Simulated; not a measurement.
# Ce4Rh4I4, a composed functional: a self-consistent calculation at fixed positions

Program: an electronic-structure code (development build), plane waves with its own PAW datasets. The cell is a known structure type with other elements put in, then strained and with its atoms displaced. It was generated, and needn't be a real material.

## Input

Lengths are in Å, energies in eV and positions fractional. Keys for the starting density, mixing and convergence are left out.

```yaml
crystal:
  lattice:
    - [8.016139, 0.012474, 0.08395]
    - [0.007773, 4.945398, -0.030074]
    - [0.089097, -0.05122, 8.352793]
  atoms:
    - { symbol: Ce, position: [0.022348, 0.248959, 0.70628] }
    - { symbol: Ce, position: [0.504057, 0.744798, 0.18469] }
    - { symbol: Ce, position: [0.511809, 0.280249, 0.799226] }
    - { symbol: Ce, position: [0.999695, 0.759114, 0.290274] }
    - { symbol: Rh, position: [0.283171, 0.260078, 0.417971] }
    - { symbol: Rh, position: [0.205285, 0.770176, 0.926171] }
    - { symbol: Rh, position: [0.807678, 0.247931, 0.069863] }
    - { symbol: Rh, position: [0.686818, 0.71938, 0.606619] }
    - { symbol: I, position: [0.164775, 0.24266, 0.097238] }
    - { symbol: I, position: [0.309474, 0.758104, 0.575818] }
    - { symbol: I, position: [0.685064, 0.256231, 0.414527] }
    - { symbol: I, position: [0.798445, 0.741281, 0.91697] }
kpoints:
  mp_grid: { grid: [3, 4, 2], shift: [0.5, 0.5, 0.0] }
magnetization:
  spin_polarized: false
scf:
  occupations: { method: fermi_dirac, width: 0.026 }
  lower_state_search: "off"
hamiltonian:
  pseudopotentials: { kind: paw }
  xc: { exchange: { b88: 0.6, slater: 0.4 }, correlation: pbesol }
total_charge: 2
basis:
  ecutwfc: 420
```

## Result

- Free energy: -81248.1417 eV per cell, -6770.6785 eV per atom (its zero depends on the PAW datasets)
- Energy extrapolated to zero smearing: -81248.0835 eV per cell
- Valence electrons: 182
- k-points at the start of the run: 12
- Spin: not polarised

Electrons near each atom are the smooth valence density's integral over a sphere (radii in Å: Ce 1.40, Rh 1.40, I 1.40). The spheres may overlap, only waves up to 11 Å⁻¹ are summed, and the values aren't ionic charges.

| Atom | Electrons |
|---|---|
| Ce 1 | 9.15 |
| Ce 2 | 9.15 |
| Ce 3 | 9.16 |
| Ce 4 | 9.17 |
| Rh 5 | 16.02 |
| Rh 6 | 15.98 |
| Rh 7 | 16.05 |
| Rh 8 | 16.02 |
| I 9 | 15.05 |
| I 10 | 15.00 |
| I 11 | 14.98 |
| I 12 | 15.05 |

Long-wave Fourier components of the smooth valence density, as its integral over the cell times exp(-iG·r), in electrons:

| h k l | d, Å | Re | Im |
|---|---|---|---|
| 0 0 1 | 8.351 | 3.25 | 0.72 |
| 1 0 0 | 8.015 | 1.27 | -0.43 |
| 1 0 1 | 5.845 | 20.6 | 0.19 |
| 1 0 -1 | 5.722 | 27.8 | 9.15 |
| 0 1 0 | 4.945 | -2.91 | -0.25 |
| 0 1 -1 | 4.278 | 29.2 | 4.35 |
| 0 1 1 | 4.232 | -22.1 | 0.18 |
| 1 1 0 | 4.215 | 3.69 | -11.1 |
| 1 -1 0 | 4.202 | 3.84 | 0.38 |
| 0 0 2 | 4.176 | 27.9 | -2.60 |
| 2 0 0 | 4.007 | -49.0 | -10.0 |
| 1 -1 1 | 3.787 | -1.80 | 3.92 |
| 1 1 1 | 3.764 | 7.26 | -2.69 |
| 1 1 -1 | 3.762 | 1.00 | -1.95 |

This state isn't known to be the ground state.
